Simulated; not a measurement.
# PrO6Ba2Rh, PBE +U: a self-consistent calculation at fixed positions

Program: an electronic-structure code (development build), plane waves with its own PAW datasets. The cell is a known structure type with other elements put in, then strained and with its atoms displaced. It was generated, and needn't be a real material.

## Input

Lengths are in Å, energies in eV and positions fractional. Keys for the starting density, mixing and convergence are left out.

```yaml
crystal:
  lattice:
    - [2.961788, 3.054358, 4.4092]
    - [2.923799, -3.093144, 4.480533]
    - [5.918763, 0.040906, 0.010557]
  atoms:
    - { symbol: Pr, position: [0.495104, 0.493136, 0.999105], spin: 2.0 }
    - { symbol: O, position: [0.190502, 0.755432, 0.292469] }
    - { symbol: O, position: [0.79399, 0.232, 0.721523] }
    - { symbol: O, position: [0.808032, 0.24998, 0.234379] }
    - { symbol: O, position: [0.195807, 0.75045, 0.762776] }
    - { symbol: Ba, position: [0.748889, 0.745357, 0.255686] }
    - { symbol: Ba, position: [0.256205, 0.236828, 0.734133] }
    - { symbol: Rh, position: [0.024471, 0.985065, 0.505539], spin: -1.0 }
    - { symbol: O, position: [0.247556, 0.178615, 0.288802] }
    - { symbol: O, position: [0.728227, 0.811298, 0.717241] }
kpoints:
  mp_grid: { grid: [4, 4, 4], shift: [0.0, 0.0, 0.5] }
magnetization:
  spin_polarized: true
scf:
  occupations: { method: fermi_dirac }
hamiltonian:
  pseudopotentials: { kind: paw }
  xc: pbe
  hubbard: { sites: [{ species: Pr, l: f, u_eff: 6.3 }], projectors: atomic }
basis:
  ecutwfc: 420
```

## Result

- Free energy: -28646.7694 eV per cell, -2864.6769 eV per atom (its zero depends on the PAW datasets)
- Energy extrapolated to zero smearing: -28646.7005 eV per cell
- Valence electrons: 86
- k-points at the start of the run: 32
- Spin: collinear
- Total spin moment of the cell: about 0.1 μB

Electrons near each atom are the smooth valence density's integral over a sphere (radii in Å: Pr 1.40, O 0.95, Ba 1.40, Rh 1.40). The spheres may overlap, only waves up to 11 Å⁻¹ are summed, and the values aren't ionic charges. The spin moments are the program's own, from other spheres that don't overlap.

| Atom | Electrons | Spin moment, μB |
|---|---|---|
| Pr 1 | 10.48 | 1.87 |
| O 2 | 5.66 | -0.15 |
| O 3 | 5.64 | -0.12 |
| O 4 | 5.59 | -0.07 |
| O 5 | 5.69 | -0.14 |
| Ba 6 | 7.34 | -0.01 |
| Ba 7 | 7.35 | -0.01 |
| Rh 8 | 17.07 | -0.81 |
| O 9 | 5.67 | -0.16 |
| O 10 | 5.58 | -0.09 |

Eigenvalues of the Hubbard occupation matrices (spin up; spin down):

- Pr 1 4f: 0.01 0.01 0.02 0.03 0.04 0.99 1.00; 0.00 0.01 0.01 0.01 0.02 0.03 0.03

Long-wave Fourier components of the smooth valence density, as its integral over the cell times exp(-iG·r), in electrons:

| h k l | d, Å | Re | Im |
|---|---|---|---|
| 0 1 0 | 5.103 | 10.4 | 1.08 |
| 1 0 0 | 5.005 | 11.0 | -2.17 |
| 0 0 1 | 4.928 | -9.48 | 0.68 |
| 1 1 1 | 4.920 | -7.75 | 1.85 |
| 1 1 0 | 4.439 | 20.4 | -0.95 |
| 1 0 1 | 4.291 | -20.2 | 1.64 |
| 0 1 1 | 4.236 | -20.9 | -0.43 |
| 0 1 -1 | 3.110 | -16.3 | -2.27 |
| 1 2 1 | 3.084 | -15.4 | 0.15 |
| 1 -1 0 | 3.073 | 14.2 | -2.79 |
| 2 1 1 | 3.061 | -15.1 | 2.14 |
| 1 0 -1 | 3.045 | -14.7 | 3.21 |
| 1 1 2 | 2.959 | 13.5 | 0.41 |
| 1 2 0 | 2.688 | -5.55 | -1.23 |

This state isn't known to be the ground state. An open f shell has many self-consistent states, and a run often ends in a higher one.
